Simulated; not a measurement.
# Au5Bi5, BLYP: a self-consistent calculation at fixed positions

Program: an electronic-structure code (development build), plane waves with its own PAW datasets. The cell is a known structure type with other elements put in, at an estimated volume. It was generated, and needn't be a real material.

## Input

Lengths are in Å, energies in eV and positions fractional. Keys for the starting density, mixing and convergence are left out.

```yaml
crystal:
  lattice:
    - [0.0, 5.086827, 0.0]
    - [2.567355, -2.543414, -7.02064]
    - [-7.475963, 2.543414, 0.0]
  atoms:
    - { symbol: Au, position: [0.0, 0.0, 0.0] }
    - { symbol: Au, position: [0.256, 0.24, 0.728] }
    - { symbol: Au, position: [0.744, 0.76, 0.272] }
    - { symbol: Au, position: [0.109, 0.772, 0.554] }
    - { symbol: Au, position: [0.891, 0.228, 0.446] }
    - { symbol: Bi, position: [0.5, 0.5, 0.5] }
    - { symbol: Bi, position: [0.155, 0.457, 0.147] }
    - { symbol: Bi, position: [0.845, 0.543, 0.853] }
    - { symbol: Bi, position: [0.382, 0.987, 0.223] }
    - { symbol: Bi, position: [0.618, 0.013, 0.777] }
kpoints:
  mp_grid: { grid: [4, 3, 3], shift: [0.5, 0.0, 0.0] }
magnetization:
  spin_polarized: false
scf:
  occupations: { method: fermi_dirac }
  lower_state_search: "off"
hamiltonian:
  pseudopotentials: { kind: paw }
  xc: blyp
basis:
  ecutwfc: 420
```

## Result

- Free energy: -128005.6923 eV per cell, -12800.5692 eV per atom (its zero depends on the PAW datasets)
- Energy extrapolated to zero smearing: -128005.6111 eV per cell
- Valence electrons: 170
- k-points at the start of the run: 18
- Spin: not polarised

Electrons near each atom are the smooth valence density's integral over a sphere (radii in Å: Au 1.40, Bi 1.40). The spheres may overlap, only waves up to 11 Å⁻¹ are summed, and the values aren't ionic charges.

| Atom | Electrons |
|---|---|
| Au 1 | 17.78 |
| Au 2 | 17.75 |
| Au 3 | 17.75 |
| Au 4 | 17.73 |
| Au 5 | 17.73 |
| Bi 6 | 12.75 |
| Bi 7 | 12.71 |
| Bi 8 | 12.71 |
| Bi 9 | 12.73 |
| Bi 10 | 12.73 |

Long-wave Fourier components of the smooth valence density, as its integral over the cell times exp(-iG·r), in electrons:

| h k l | d, Å | Re | Im |
|---|---|---|---|
| 0 0 1 | 7.021 | -13.0 | 0.00 |
| 0 1 0 | 7.021 | 12.0 | 0.00 |
| 0 1 -1 | 6.127 | -4.48 | 0.00 |
| 1 0 0 | 4.698 | 23.1 | 0.00 |
| 1 -1 1 | 4.698 | 23.2 | 0.00 |
| 1 0 1 | 4.374 | 16.1 | 0.00 |
| 1 -1 0 | 4.374 | 16.1 | 0.00 |
| 0 1 1 | 4.283 | 29.3 | 0.00 |
| 0 1 -2 | 3.687 | -12.7 | 0.00 |
| 0 2 -1 | 3.687 | 34.0 | 0.00 |
| 1 0 -1 | 3.560 | -0.44 | 0.00 |
| 1 -1 2 | 3.560 | -0.42 | 0.00 |
| 1 1 0 | 3.560 | -11.2 | 0.00 |
| 1 -2 1 | 3.560 | -11.2 | 0.00 |

This state isn't known to be the ground state.
